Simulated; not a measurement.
# P8Fe2, a composed functional: a self-consistent calculation at fixed positions

Program: an electronic-structure code (development build), plane waves with its own PAW datasets. The cell is strained, with displaced atoms. It was generated, and needn't be a real material.

## Input

Lengths are in Å, energies in eV and positions fractional. Keys for the starting density, mixing and convergence are left out.

```yaml
crystal:
  lattice:
    - [5.087919, 0.045289, -0.017944]
    - [2.497752, -5.170337, -0.058019]
    - [0.019826, -0.053115, -5.512194]
  atoms:
    - { symbol: P, position: [0.776309, 0.944983, 0.700296] }
    - { symbol: P, position: [0.266383, 0.024694, 0.18087] }
    - { symbol: P, position: [0.67389, 0.020772, 0.280765] }
    - { symbol: P, position: [0.268668, 0.982487, 0.807057] }
    - { symbol: Fe, position: [0.177893, 0.647465, 0.779406] }
    - { symbol: Fe, position: [0.83471, 0.337529, 0.255723] }
    - { symbol: P, position: [0.36935, 0.625945, 0.365843] }
    - { symbol: P, position: [0.623926, 0.363002, 0.870457] }
    - { symbol: P, position: [0.992636, 0.370134, 0.621987] }
    - { symbol: P, position: [0.005063, 0.617151, 0.112152] }
kpoints:
  mp_grid: { grid: [4, 4, 3], shift: [0.5, 0.5, 0.5] }
magnetization:
  spin_polarized: false
scf:
  occupations: { method: fermi_dirac, width: 0.0376 }
  lower_state_search: "off"
hamiltonian:
  pseudopotentials: { kind: paw }
  xc: { exchange: r2scan, correlation: pbe }
basis:
  ecutwfc: 500
```

## Result

- Free energy: -15045.9853 eV per cell, -1504.5985 eV per atom (its zero depends on the PAW datasets)
- Energy extrapolated to zero smearing: -15045.9853 eV per cell
- Valence electrons: 72
- k-points at the start of the run: 24
- Spin: not polarised

Electrons near each atom are the smooth valence density's integral over a sphere (radii in Å: P 1.39, Fe 1.40). The spheres may overlap, only waves up to 11 Å⁻¹ are summed, and the values aren't ionic charges.

| Atom | Electrons |
|---|---|
| P 1 | 4.82 |
| P 2 | 5.19 |
| P 3 | 4.86 |
| P 4 | 5.03 |
| Fe 5 | 16.98 |
| Fe 6 | 16.57 |
| P 7 | 4.65 |
| P 8 | 4.76 |
| P 9 | 4.81 |
| P 10 | 4.97 |

Long-wave Fourier components of the smooth valence density, as its integral over the cell times exp(-iG·r), in electrons:

| h k l | d, Å | Re | Im |
|---|---|---|---|
| 0 0 1 | 5.511 | 3.36 | -0.17 |
| 0 1 0 | 5.192 | -12.1 | -0.53 |
| 1 0 0 | 4.601 | 13.4 | -0.92 |
| 1 1 0 | 4.536 | 12.3 | 0.08 |
| 0 1 1 | 3.816 | -18.3 | 1.30 |
| 0 1 -1 | 3.743 | 17.1 | 2.98 |
| 1 0 -1 | 3.535 | -18.5 | -3.74 |
| 1 0 1 | 3.529 | 19.9 | -2.83 |
| 1 1 1 | 3.529 | -19.0 | 2.75 |
| 1 1 -1 | 3.477 | 20.4 | 1.52 |
| 1 -1 0 | 2.886 | -25.5 | 1.58 |
| 1 2 0 | 2.838 | -25.9 | -1.52 |
| 0 0 2 | 2.756 | -25.6 | 4.38 |
| 0 2 0 | 2.596 | -3.56 | -0.40 |

This state isn't known to be the ground state.
